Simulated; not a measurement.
# Ba3In2Br2O5, a composed functional: a self-consistent calculation at fixed positions

Program: an electronic-structure code (development build), plane waves with its own PAW datasets. The cell is strained, with displaced atoms. It was generated, and needn't be a real material.

## Input

Lengths are in Å, energies in eV and positions fractional. Keys for the starting density, mixing and convergence are left out.

```yaml
crystal:
  lattice:
    - [0.007786, 4.401817, 0.007537]
    - [4.417364, 0.007786, -0.00795]
    - [2.236732, 2.181899, -13.362813]
  atoms:
    - { symbol: Ba, position: [0.548796, 0.545269, 0.988272] }
    - { symbol: Ba, position: [0.365763, 0.326563, 0.310607] }
    - { symbol: Ba, position: [0.652274, 0.653871, 0.695828] }
    - { symbol: In, position: [0.049028, 0.110201, 0.861742] }
    - { symbol: In, position: [0.893812, 0.927194, 0.165016] }
    - { symbol: Br, position: [0.198725, 0.217991, 0.594863] }
    - { symbol: Br, position: [0.848894, 0.822334, 0.414233] }
    - { symbol: O, position: [0.580913, 0.030778, 0.846099] }
    - { symbol: O, position: [0.057716, 0.632515, 0.818816] }
    - { symbol: O, position: [0.420267, 0.936414, 0.176972] }
    - { symbol: O, position: [0.92222, 0.4326, 0.19521] }
    - { symbol: O, position: [0.110672, 0.004576, 0.988042] }
kpoints:
  mp_grid: { grid: [4, 4, 2], shift: [0.0, 0.0, 0.0] }
magnetization:
  spin_polarized: false
scf:
  occupations: { method: fermi_dirac, width: 0.0446 }
  lower_state_search: "off"
hamiltonian:
  pseudopotentials: { kind: paw }
  xc: { exchange: r2scan, correlation: pbesol }
basis:
  ecutwfc: 500
```

## Result

- Free energy: -37627.0170 eV per cell, -3135.5848 eV per atom (its zero depends on the PAW datasets)
- Energy extrapolated to zero smearing: -37627.0170 eV per cell
- Valence electrons: 100
- k-points at the start of the run: 20
- Spin: not polarised

Electrons near each atom are the smooth valence density's integral over a sphere (radii in Å: Ba 1.40, In 1.40, Br 1.40, O 0.95). The spheres may overlap, only waves up to 11 Å⁻¹ are summed, and the values aren't ionic charges.

| Atom | Electrons |
|---|---|
| Ba 1 | 7.33 |
| Ba 2 | 7.37 |
| Ba 3 | 7.34 |
| In 4 | 11.96 |
| In 5 | 11.33 |
| Br 6 | 6.15 |
| Br 7 | 6.15 |
| O 8 | 5.66 |
| O 9 | 5.64 |
| O 10 | 5.65 |
| O 11 | 5.64 |
| O 12 | 5.79 |

Long-wave Fourier components of the smooth valence density, as its integral over the cell times exp(-iG·r), in electrons:

| h k l | d, Å | Re | Im |
|---|---|---|---|
| 0 0 1 | 13.363 | 22.3 | -0.25 |
| 0 0 2 | 6.681 | -14.4 | 5.01 |
| 0 0 3 | 4.454 | -16.3 | 10.1 |
| 0 1 1 | 4.361 | 11.5 | -0.19 |
| 0 1 0 | 4.356 | 14.8 | 1.63 |
| 1 0 0 | 4.346 | 12.9 | 1.59 |
| 1 0 1 | 4.341 | 9.52 | 0.97 |
| 0 1 2 | 3.963 | 7.49 | 1.08 |
| 0 1 -1 | 3.952 | 9.56 | 2.70 |
| 1 0 -1 | 3.952 | 3.02 | -0.74 |
| 1 0 2 | 3.941 | 3.24 | -1.67 |
| 0 1 3 | 3.411 | -3.07 | 1.50 |
| 1 0 -2 | 3.404 | -5.90 | -6.93 |
| 0 1 -2 | 3.399 | -3.39 | -3.35 |

This state isn't known to be the ground state.
